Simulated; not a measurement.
# CuO11P4, PBE: a self-consistent calculation at fixed positions

Program: an electronic-structure code (development build), plane waves with its own PAW datasets. The system is an isolated atom, molecule or cluster in a periodic box.

## Input

Lengths are in Å, energies in eV and positions fractional. Keys for the starting density, mixing and convergence are left out.

```yaml
crystal:
  lattice:
    - [16.006636, 0.0, 0.0]
    - [0.0, 14.862889, 0.0]
    - [0.0, 0.0, 15.161435]
  atoms:
    - { symbol: Cu, position: [0.502377026, 0.502472263, 0.401544327], spin: 1 }
    - { symbol: O, position: [0.619247515, 0.573500096, 0.416970057] }
    - { symbol: P, position: [0.671902516, 0.61187188, 0.498163637] }
    - { symbol: O, position: [0.735885708, 0.555832229, 0.523257019] }
    - { symbol: O, position: [0.687970228, 0.715561269, 0.465780562] }
    - { symbol: O, position: [0.63453282, 0.619544012, 0.594356369] }
    - { symbol: P, position: [0.540107531, 0.625661845, 0.639572886] }
    - { symbol: O, position: [0.517158064, 0.527677353, 0.658127924] }
    - { symbol: O, position: [0.475717187, 0.698886125, 0.618952904] }
    - { symbol: O, position: [0.596839793, 0.675933137, 0.721162185] }
    - { symbol: O, position: [0.422901195, 0.435474615, 0.334232163] }
    - { symbol: P, position: [0.386849654, 0.335275987, 0.363187198] }
    - { symbol: O, position: [0.453720788, 0.284438731, 0.390705672] }
    - { symbol: O, position: [0.346905056, 0.292712993, 0.278837815] }
    - { symbol: O, position: [0.359546793, 0.341952525, 0.459290437] }
    - { symbol: P, position: [0.264114292, 0.35094274, 0.507587858] }
kpoints:
  mp_grid: { grid: [1, 1, 1], shift: [0.0, 0.0, 0.0] }
magnetization:
  spin_polarized: true
scf:
  occupations: { method: fermi_dirac }
hamiltonian:
  pseudopotentials: { kind: paw }
  xc: pbe
total_charge: 1
basis:
  ecutwfc: 420
```

## Result

- Free energy: -15865.5903 eV per cell, -991.5994 eV per atom (its zero depends on the PAW datasets)
- Energy extrapolated to zero smearing: -15865.4613 eV per cell
- Valence electrons: 104
- k-points at the start of the run: 1
- Spin: collinear
- Total spin moment of the cell: about 4.0 μB

Electrons near each atom are the smooth valence density's integral over a sphere (radii in Å: Cu 1.40, O 0.95, P 1.39). The spheres may overlap, only waves up to 11 Å⁻¹ are summed, and the values aren't ionic charges. The spin moments are the program's own, from other spheres that don't overlap.

| Atom | Electrons | Spin moment, μB |
|---|---|---|
| Cu 1 | 18.08 | 0.33 |
| O 2 | 5.66 | 0.26 |
| P 3 | 9.70 | -0.01 |
| O 4 | 5.91 | 0.23 |
| O 5 | 5.48 | 0.63 |
| O 6 | 5.91 | 0.19 |
| P 7 | 8.51 | -0.02 |
| O 8 | 5.69 | 0.24 |
| O 9 | 5.65 | 0.31 |
| O 10 | 5.36 | 0.92 |
| O 11 | 5.67 | 0.23 |
| P 12 | 10.07 | -0.01 |
| O 13 | 5.91 | 0.31 |
| O 14 | 5.60 | 0.37 |
| O 15 | 5.92 | 0.02 |
| P 16 | 4.37 | -0.27 |

Long-wave Fourier components of the smooth valence density, as its integral over the cell times exp(-iG·r), in electrons:

| h k l | d, Å | Re | Im |
|---|---|---|---|
| 1 0 0 | 16.007 | -75.1 | 7.32 |
| 0 0 1 | 15.161 | -74.7 | -12.0 |
| 0 1 0 | 14.863 | -68.6 | 6.62 |
| 1 0 1 | 11.007 | 36.1 | -0.47 |
| 1 0 -1 | 11.007 | 66.8 | -18.5 |
| 1 1 0 | 10.892 | 16.5 | -13.9 |
| 1 -1 0 | 10.892 | 85.6 | -3.65 |
| 0 1 1 | 10.614 | 23.8 | 1.97 |
| 0 1 -1 | 10.614 | 78.1 | -15.2 |
| 1 1 1 | 8.846 | 18.7 | 10.9 |
| 1 1 -1 | 8.846 | -41.2 | 14.3 |
| 1 -1 1 | 8.846 | -74.9 | -9.23 |
| 1 -1 -1 | 8.846 | -46.7 | 19.2 |
| 2 0 0 | 8.003 | 24.1 | -3.37 |

This state isn't known to be the ground state.
